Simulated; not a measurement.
# As6Zn7CoNa2, a composed functional: a self-consistent calculation at fixed positions

Program: an electronic-structure code (development build), plane waves with its own PAW datasets. The cell is a crystal's, with a point defect. It was generated, and needn't be a real material.

## Input

Lengths are in Å, energies in eV and positions fractional. Keys for the starting density, mixing and convergence are left out.

```yaml
crystal:
  lattice:
    - [4.151935, 0.028627, -0.007025]
    - [2.100755, 3.60364, -0.010422]
    - [-0.037085, -0.042113, 21.832111]
  atoms:
    - { symbol: As, position: [0.636224, 0.683355, 0.756767] }
    - { symbol: As, position: [0.341912, 0.321998, 0.241281] }
    - { symbol: As, position: [0.699555, 0.623868, 0.091035] }
    - { symbol: As, position: [0.364253, 0.278494, 0.584831] }
    - { symbol: As, position: [0.716703, 0.720455, 0.425132] }
    - { symbol: As, position: [0.342861, 0.403726, 0.907654] }
    - { symbol: Zn, position: [0.675074, 0.715121, 0.618895] }
    - { symbol: Zn, position: [0.400835, 0.273305, 0.114533] }
    - { symbol: Zn, position: [0.650532, 0.676244, 0.889896] }
    - { symbol: Zn, position: [0.366147, 0.360522, 0.383114] }
    - { symbol: Co, position: [0.638915, 0.669055, 0.181327] }
    - { symbol: Zn, position: [0.409448, 0.37615, 0.709204] }
    - { symbol: Zn, position: [0.703909, 0.637961, 0.316901] }
    - { symbol: Zn, position: [0.402254, 0.235742, 0.79966] }
    - { symbol: Na, position: [0.980043, 0.090816, 0.005399] }
    - { symbol: Na, position: [0.895119, 0.081479, 0.509945] }
kpoints:
  mp_grid: { grid: [5, 5, 1], shift: [0.5, 0.5, 0.0] }
magnetization:
  spin_polarized: false
scf:
  occupations: { method: fermi_dirac }
  lower_state_search: "off"
hamiltonian:
  pseudopotentials: { kind: paw }
  xc: { exchange: { rpbe: 0.77, pbe: 0.23 }, correlation: pbe }
basis:
  ecutwfc: 420
```

## Result

- Free energy: -60531.5001 eV per cell, -3783.2188 eV per atom (its zero depends on the PAW datasets)
- Energy extrapolated to zero smearing: -60531.3922 eV per cell
- Valence electrons: 209
- k-points at the start of the run: 13
- Spin: not polarised

Electrons near each atom are the smooth valence density's integral over a sphere (radii in Å: As 1.40, Zn 1.40, Co 1.39, Na 1.40). The spheres may overlap, only waves up to 11 Å⁻¹ are summed, and the values aren't ionic charges.

| Atom | Electrons |
|---|---|
| As 1 | 14.37 |
| As 2 | 13.82 |
| As 3 | 14.70 |
| As 4 | 14.25 |
| As 5 | 14.17 |
| As 6 | 14.38 |
| Zn 7 | 11.39 |
| Zn 8 | 11.42 |
| Zn 9 | 11.49 |
| Zn 10 | 11.24 |
| Co 11 | 16.86 |
| Zn 12 | 11.64 |
| Zn 13 | 11.14 |
| Zn 14 | 11.79 |
| Na 15 | 8.30 |
| Na 16 | 8.40 |

Long-wave Fourier components of the smooth valence density, as its integral over the cell times exp(-iG·r), in electrons:

| h k l | d, Å | Re | Im |
|---|---|---|---|
| 0 0 1 | 21.832 | 3.72 | -2.35 |
| 0 0 2 | 10.916 | -16.4 | -5.92 |
| 0 0 3 | 7.277 | -14.3 | -5.78 |
| 0 0 4 | 5.458 | -23.0 | 4.08 |
| 0 0 5 | 4.366 | 4.58 | 14.5 |
| 0 0 6 | 3.639 | -43.3 | -2.58 |
| 1 1 0 | 3.615 | -50.5 | 1.82 |
| 0 1 0 | 3.589 | -50.2 | -1.31 |
| 1 0 0 | 3.572 | -69.8 | 20.6 |
| 1 1 -1 | 3.570 | 18.9 | -17.9 |
| 1 1 1 | 3.564 | -4.68 | -5.35 |
| 0 1 -1 | 3.544 | -16.6 | -6.72 |
| 0 1 1 | 3.539 | 0.02 | 6.00 |
| 1 0 -1 | 3.526 | -15.0 | 3.09 |

This state isn't known to be the ground state.
